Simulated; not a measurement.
# F6Li2Hf, HSE06: a self-consistent calculation at fixed positions

Program: an electronic-structure code (development build), plane waves with its own PAW datasets. The cell is a known structure type with other elements put in, at an estimated volume. It was generated, and needn't be a real material.

## Input

Lengths are in Å, energies in eV and positions fractional. Keys for the starting density, mixing and convergence are left out.

```yaml
crystal:
  lattice:
    - [5.007753, 0.0, 0.0]
    - [-2.503877, 4.336845, 0.0]
    - [0.0, 0.0, 4.68597]
  atoms:
    - { symbol: F, position: [0.333, 0.0, 0.24] }
    - { symbol: F, position: [0.0, 0.333, 0.24] }
    - { symbol: F, position: [0.667, 0.667, 0.24] }
    - { symbol: F, position: [0.0, 0.667, 0.76] }
    - { symbol: F, position: [0.667, 0.0, 0.76] }
    - { symbol: F, position: [0.333, 0.333, 0.76] }
    - { symbol: Li, position: [0.3333, 0.6667, 0.5] }
    - { symbol: Li, position: [0.6667, 0.3333, 0.5] }
    - { symbol: Hf, position: [0.0, 0.0, 0.0] }
kpoints:
  mp_grid: { grid: [3, 3, 2], shift: [0, 0, 0] }
magnetization:
  spin_polarized: false
scf:
  occupations: { method: fermi_dirac }
hamiltonian:
  pseudopotentials: { kind: paw }
  xc: hse06
basis:
  ecutwfc: 420
```

## Result

The hybrid ran on the mesh above. Its free energy and density were then corrected to a 4×4×4 mesh, by adding the change that a PBE run showed between the two meshes.

- Free energy: -20994.8092 eV per cell, -2332.7566 eV per atom (its zero depends on the PAW datasets)
- Valence electrons: 74
- k-points at the start of the run: 8
- Spin: not polarised

Electrons near each atom are the smooth valence density's integral over a sphere (radii in Å: F 0.96, Li 1.40, Hf 1.40). The spheres may overlap, only waves up to 11 Å⁻¹ are summed, and the values aren't ionic charges.

| Atom | Electrons |
|---|---|
| F 1 | 6.79 |
| F 2 | 6.79 |
| F 3 | 6.79 |
| F 4 | 6.79 |
| F 5 | 6.79 |
| F 6 | 6.79 |
| Li 7 | 3.17 |
| Li 8 | 3.17 |
| Hf 9 | 24.36 |

Long-wave Fourier components of the smooth valence density, as its integral over the cell times exp(-iG·r), in electrons:

| h k l | d, Å | Re | Im |
|---|---|---|---|
| 0 0 1 | 4.686 | 19.1 | 0.00 |
| 1 0 0 | 4.337 | 18.4 | 0.00 |
| 0 1 0 | 4.337 | 18.4 | 0.00 |
| 1 -1 0 | 4.337 | 18.4 | 0.00 |
| 0 1 1 | 3.183 | 19.7 | 0.00 |
| 0 1 -1 | 3.183 | 19.7 | 0.00 |
| 1 0 1 | 3.183 | 19.7 | 0.00 |
| 1 0 -1 | 3.183 | 19.7 | 0.00 |
| 1 -1 1 | 3.183 | 19.7 | 0.00 |
| 1 -1 -1 | 3.183 | 19.7 | 0.00 |
| 1 1 0 | 2.504 | 3.77 | 0.00 |
| 2 -1 0 | 2.504 | 3.77 | 0.00 |
| 1 -2 0 | 2.504 | 3.77 | 0.00 |
| 0 0 2 | 2.343 | -10.2 | 0.00 |

This state isn't known to be the ground state.
